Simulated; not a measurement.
# VO, r2SCAN: a self-consistent calculation at fixed positions

Program: an electronic-structure code (development build), plane waves with its own PAW datasets. The cell is a known structure type with other elements put in, at an estimated volume. It was generated, and needn't be a real material.

## Input

Lengths are in Å, energies in eV and positions fractional. Keys for the starting density, mixing and convergence are left out.

```yaml
crystal:
  lattice:
    - [0.0, 2.022104, 2.022104]
    - [2.022104, 0.0, 2.022104]
    - [2.022104, 2.022104, 0.0]
  atoms:
    - { symbol: V, position: [0.5, 0.5, 0.5] }
    - { symbol: O, position: [0.0, 0.0, 0.0] }
kpoints:
  mp_grid: { grid: [8, 8, 8], shift: [0.0, 0.0, 0.0] }
magnetization:
  spin_polarized: false
scf:
  occupations: { method: fermi_dirac }
  lower_state_search: "off"
hamiltonian:
  pseudopotentials: { kind: paw }
  xc: r2scan
basis:
  ecutwfc: 500
```

## Result

- Free energy: -3486.2395 eV per cell, -1743.1197 eV per atom (its zero depends on the PAW datasets)
- Energy extrapolated to zero smearing: -3486.2080 eV per cell
- Valence electrons: 19
- k-points at the start of the run: 29
- Spin: not polarised

Electrons near each atom are the smooth valence density's integral over a sphere (radii in Å: V 1.40, O 0.95). The spheres may overlap, only waves up to 11 Å⁻¹ are summed, and the values aren't ionic charges.

| Atom | Electrons |
|---|---|
| V 1 | 13.22 |
| O 2 | 5.95 |

Long-wave Fourier components of the smooth valence density, as its integral over the cell times exp(-iG·r), in electrons:

| h k l | d, Å | Re | Im |
|---|---|---|---|
| 0 0 1 | 2.335 | -3.17 | 0.00 |
| 0 1 0 | 2.335 | -3.17 | 0.00 |
| 1 0 0 | 2.335 | -3.17 | 0.00 |
| 1 1 1 | 2.335 | -3.17 | 0.00 |
| 0 1 1 | 2.022 | 8.92 | 0.00 |
| 1 0 1 | 2.022 | 8.92 | 0.00 |
| 1 1 0 | 2.022 | 8.92 | 0.00 |
| 0 1 -1 | 1.430 | 5.07 | 0.00 |
| 1 0 -1 | 1.430 | 5.07 | 0.00 |
| 1 1 2 | 1.430 | 5.07 | 0.00 |
| 1 2 1 | 1.430 | 5.07 | 0.00 |
| 1 -1 0 | 1.430 | 5.07 | 0.00 |
| 2 1 1 | 1.430 | 5.07 | 0.00 |
| 1 1 -1 | 1.219 | -1.29 | 0.00 |

This state isn't known to be the ground state.
